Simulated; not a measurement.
# Cl6K2Mn, r2SCAN: a self-consistent calculation at fixed positions

Program: an electronic-structure code (development build), plane waves with its own PAW datasets. The cell is strained, with displaced atoms. It was generated, and needn't be a real material.

## Input

Lengths are in Å, energies in eV and positions fractional. Keys for the starting density, mixing and convergence are left out.

```yaml
crystal:
  lattice:
    - [-0.088708, 4.699496, 4.696844]
    - [4.805161, -0.110296, 4.718431]
    - [4.765503, 4.681425, -0.070637]
  atoms:
    - { symbol: Cl, position: [0.791154, 0.243783, 0.222715] }
    - { symbol: Cl, position: [0.229107, 0.762435, 0.24976] }
    - { symbol: Cl, position: [0.22337, 0.766777, 0.760882] }
    - { symbol: Cl, position: [0.766349, 0.233715, 0.765187] }
    - { symbol: Cl, position: [0.216847, 0.214919, 0.77546] }
    - { symbol: Cl, position: [0.743246, 0.749409, 0.259286] }
    - { symbol: K, position: [0.273291, 0.219102, 0.238202] }
    - { symbol: K, position: [0.744554, 0.753135, 0.751117] }
    - { symbol: Mn, position: [0.96229, 0.010768, 0.013772] }
kpoints:
  mp_grid: { grid: [3, 3, 3], shift: [0.0, 0.0, 0.5] }
magnetization:
  spin_polarized: false
scf:
  occupations: { method: fermi_dirac }
  lower_state_search: "off"
hamiltonian:
  pseudopotentials: { kind: paw }
  xc: r2scan
basis:
  ecutwfc: 500
```

## Result

- Free energy: -13502.5021 eV per cell, -1500.2780 eV per atom (its zero depends on the PAW datasets)
- Energy extrapolated to zero smearing: -13502.3169 eV per cell
- Valence electrons: 75
- k-points at the start of the run: 14
- Spin: not polarised

Electrons near each atom are the smooth valence density's integral over a sphere (radii in Å: Cl 1.28, K 1.40, Mn 1.40). The spheres may overlap, only waves up to 11 Å⁻¹ are summed, and the values aren't ionic charges.

| Atom | Electrons |
|---|---|
| Cl 1 | 6.28 |
| Cl 2 | 6.21 |
| Cl 3 | 6.21 |
| Cl 4 | 6.29 |
| Cl 5 | 6.28 |
| Cl 6 | 6.22 |
| K 7 | 7.81 |
| K 8 | 7.80 |
| Mn 9 | 15.02 |

Long-wave Fourier components of the smooth valence density, as the integral over the cell of the density times exp(-iG·r), in electrons:

| h k l | d, Å | Re | Im |
|---|---|---|---|
| 0 1 0 | 5.576 | 17.7 | -0.49 |
| 1 0 0 | 5.541 | 16.1 | 3.00 |
| 0 0 1 | 5.516 | 16.1 | -1.13 |
| 1 1 1 | 5.407 | 14.3 | 1.19 |
| 0 1 1 | 4.828 | 9.94 | -4.13 |
| 1 0 1 | 4.744 | 9.61 | 2.79 |
| 1 1 0 | 4.742 | 9.81 | -1.31 |
| 1 -1 0 | 3.430 | 13.6 | 1.95 |
| 1 0 -1 | 3.401 | 13.9 | 1.87 |
| 0 1 -1 | 3.387 | 14.1 | -2.15 |
| 1 2 1 | 3.365 | 14.0 | 0.36 |
| 1 1 2 | 3.339 | 13.7 | 1.53 |
| 2 1 1 | 3.321 | 13.5 | 1.06 |
| 1 -1 -1 | 2.927 | 10.2 | 3.75 |

This state isn't known to be the ground state. Spin polarisation was switched off, and a magnetic state may lie much lower.
